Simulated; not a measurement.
# Ga, PBE: a self-consistent calculation at fixed positions

Program: an electronic-structure code (development build), plane waves with its own PAW datasets. The cell is a known structure type with other elements put in, at an estimated volume. It was generated, and needn't be a real material.

## Input

Lengths are in Å, energies in eV and positions fractional. Keys for the starting density, mixing and convergence are left out.

```yaml
crystal:
  lattice:
    - [0.0, 2.142101, 2.142101]
    - [2.142101, 0.0, 2.142101]
    - [2.142101, 2.142101, 0.0]
  atoms:
    - { symbol: Ga, position: [0.0, 0.0, 0.0] }
kpoints:
  mp_grid: { grid: [7, 7, 7], shift: [0.0, 0.0, 0.0] }
magnetization:
  spin_polarized: false
scf:
  occupations: { method: fermi_dirac, width: 0.057 }
  lower_state_search: "off"
hamiltonian:
  pseudopotentials: { kind: paw }
  xc: pbe
basis:
  ecutwfc: 420
```

## Result

- Free energy: -3782.9929 eV per cell, -3782.9929 eV per atom (its zero depends on the PAW datasets)
- Energy extrapolated to zero smearing: -3782.9902 eV per cell
- Valence electrons: 13
- k-points at the start of the run: 20
- Spin: not polarised

Electrons near each atom are the smooth valence density's integral over a sphere (radii in Å: Ga 1.40). The spheres may overlap, only waves up to 11 Å⁻¹ are summed, and the values aren't ionic charges.

| Atom | Electrons |
|---|---|
| Ga 1 | 11.84 |

Long-wave Fourier components of the smooth valence density, as its integral over the cell times exp(-iG·r), in electrons:

| h k l | d, Å | Re | Im |
|---|---|---|---|
| 0 0 1 | 2.474 | 8.05 | 0.00 |
| 0 1 0 | 2.474 | 8.05 | 0.00 |
| 1 0 0 | 2.474 | 8.05 | 0.00 |
| 1 1 1 | 2.474 | 8.05 | 0.00 |
| 0 1 1 | 2.142 | 7.29 | 0.00 |
| 1 0 1 | 2.142 | 7.29 | 0.00 |
| 1 1 0 | 2.142 | 7.29 | 0.00 |
| 0 1 -1 | 1.515 | 5.45 | 0.00 |
| 1 0 -1 | 1.515 | 5.45 | 0.00 |
| 1 1 2 | 1.515 | 5.45 | 0.00 |
| 1 2 1 | 1.515 | 5.45 | 0.00 |
| 1 -1 0 | 1.515 | 5.45 | 0.00 |
| 2 1 1 | 1.515 | 5.45 | 0.00 |
| 0 1 2 | 1.292 | 4.54 | 0.00 |

This state isn't known to be the ground state.
